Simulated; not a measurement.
# BiCs2NaF6, PBE: a self-consistent calculation at fixed positions

Program: an electronic-structure code (development build), plane waves with its own PAW datasets. The cell is a known structure type with other elements put in, then strained and with its atoms displaced. It was generated, and needn't be a real material.

## Input

Lengths are in Å, energies in eV and positions fractional. Keys for the starting density, mixing and convergence are left out.

```yaml
crystal:
  lattice:
    - [0.000952, 4.473218, 4.469233]
    - [4.473757, -0.009925, 4.480109]
    - [4.472575, 4.482913, -0.008743]
  atoms:
    - { symbol: Bi, position: [0.042818, 0.027936, 0.969334] }
    - { symbol: Cs, position: [0.228641, 0.212749, 0.263114] }
    - { symbol: Cs, position: [0.73231, 0.775259, 0.736772] }
    - { symbol: Na, position: [0.486122, 0.489404, 0.501371] }
    - { symbol: F, position: [0.741773, 0.230874, 0.250611] }
    - { symbol: F, position: [0.202745, 0.783806, 0.258294] }
    - { symbol: F, position: [0.249185, 0.763847, 0.779492] }
    - { symbol: F, position: [0.798816, 0.216113, 0.757798] }
    - { symbol: F, position: [0.24492, 0.221526, 0.750358] }
    - { symbol: F, position: [0.766245, 0.765308, 0.21216] }
kpoints:
  mp_grid: { grid: [4, 4, 4], shift: [0.0, 0.5, 0.5] }
magnetization:
  spin_polarized: false
scf:
  occupations: { method: fermi_dirac }
  lower_state_search: "off"
hamiltonian:
  pseudopotentials: { kind: paw }
  xc: pbe
basis:
  ecutwfc: 420
```

## Result

- Free energy: -30080.4726 eV per cell, -3008.0473 eV per atom (its zero depends on the PAW datasets)
- Energy extrapolated to zero smearing: -30080.4726 eV per cell
- Valence electrons: 84
- k-points at the start of the run: 32
- Spin: not polarised

Electrons near each atom are the smooth valence density's integral over a sphere (radii in Å: Bi 1.40, Cs 1.40, Na 1.40, F 0.96). The spheres may overlap, only waves up to 11 Å⁻¹ are summed, and the values aren't ionic charges.

| Atom | Electrons |
|---|---|
| Bi 1 | 13.62 |
| Cs 2 | 6.72 |
| Cs 3 | 6.72 |
| Na 4 | 8.31 |
| F 5 | 6.72 |
| F 6 | 6.76 |
| F 7 | 6.75 |
| F 8 | 6.75 |
| F 9 | 6.92 |
| F 10 | 6.68 |

Long-wave Fourier components of the smooth valence density, as its integral over the cell times exp(-iG·r), in electrons:

| h k l | d, Å | Re | Im |
|---|---|---|---|
| 0 1 0 | 5.179 | 11.8 | -2.20 |
| 0 0 1 | 5.178 | 5.22 | 2.06 |
| 1 1 1 | 5.164 | 6.99 | -4.16 |
| 1 0 0 | 5.163 | 7.90 | -3.51 |
| 1 0 1 | 4.483 | 21.0 | -0.62 |
| 1 1 0 | 4.479 | 19.8 | -4.60 |
| 0 1 1 | 4.473 | 20.3 | 2.59 |
| 0 1 -1 | 3.175 | 10.2 | -0.66 |
| 1 -1 0 | 3.166 | 11.7 | -1.01 |
| 1 1 2 | 3.166 | 10.6 | 6.97 |
| 1 2 1 | 3.166 | 9.91 | -2.85 |
| 1 0 -1 | 3.164 | 9.32 | -1.37 |
| 2 1 1 | 3.162 | 9.47 | -1.28 |
| 1 -1 1 | 2.706 | -3.80 | 0.86 |

This state isn't known to be the ground state.
